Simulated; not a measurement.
# Si2PbBiSc, LDA with spin-orbit coupling: a self-consistent calculation at fixed positions

Program: an electronic-structure code (development build), plane waves with its own PAW datasets. The cell is a crystal's, with a point defect. It was generated, and needn't be a real material.

## Input

Lengths are in Å, energies in eV and positions fractional. Keys for the starting density, mixing and convergence are left out.

```yaml
crystal:
  lattice:
    - [0.011635, 4.319878, 0.004384]
    - [4.364828, 0.011635, -0.026302]
    - [2.221609, 2.160193, -5.463012]
  atoms:
    - { symbol: Si, position: [0.359204, 0.365282, 0.240505] }
    - { symbol: Si, position: [0.632167, 0.55104, 0.8015] }
    - { symbol: Pb, position: [0.714941, 0.244176, 0.541539] }
    - { symbol: Bi, position: [0.226433, 0.726533, 0.509547] }
    - { symbol: Sc, position: [0.00434, 0.020752, 0.999012] }
kpoints:
  mp_grid: { grid: [5, 5, 4], shift: [0.0, 0.0, 0.0] }
magnetization:
  noncollinear: true
  spin_orbit: true
scf:
  occupations: { method: gaussian, width: 0.0117 }
hamiltonian:
  pseudopotentials: { kind: paw_fr }
  xc: lda
basis:
  ecutwfc: 420
```

## Result

- Free energy: -27067.4837 eV per cell, -5413.4967 eV per atom (its zero depends on the PAW datasets)
- Energy extrapolated to zero smearing: -27067.4834 eV per cell
- Valence electrons: 48
- k-points at the start of the run: 51
- Spin: spinor wavefunctions, with every site's spin moment under 0.01 μB

Electrons near each atom are the smooth valence density's integral over a sphere (radii in Å: Si 1.40, Pb 1.40, Bi 1.40, Sc 1.40). The spheres may overlap, only waves up to 11 Å⁻¹ are summed, and the values aren't ionic charges.

| Atom | Electrons |
|---|---|
| Si 1 | 3.47 |
| Si 2 | 3.64 |
| Pb 3 | 12.48 |
| Bi 4 | 13.23 |
| Sc 5 | 9.39 |

Long-wave Fourier components of the smooth valence density, as its integral over the cell times exp(-iG·r), in electrons:

| h k l | d, Å | Re | Im |
|---|---|---|---|
| 0 0 1 | 5.452 | -12.9 | 3.57 |
| 0 1 1 | 4.069 | 7.94 | -2.18 |
| 0 1 0 | 4.035 | 3.28 | -1.44 |
| 1 0 0 | 4.019 | 4.52 | -0.99 |
| 1 0 1 | 4.013 | 2.99 | 0.76 |
| 1 1 1 | 3.079 | -6.99 | -2.50 |
| 1 -1 0 | 3.062 | -7.18 | -1.25 |
| 0 1 2 | 2.810 | 3.46 | 0.47 |
| 1 0 -1 | 2.784 | 8.64 | 0.97 |
| 1 0 2 | 2.778 | 8.62 | -0.87 |
| 0 1 -1 | 2.776 | 5.84 | -1.10 |
| 0 0 2 | 2.726 | 17.3 | -3.72 |
| 1 1 2 | 2.689 | 19.2 | -1.31 |
| 1 -1 -1 | 2.681 | 18.4 | 3.83 |

This state isn't known to be the ground state.
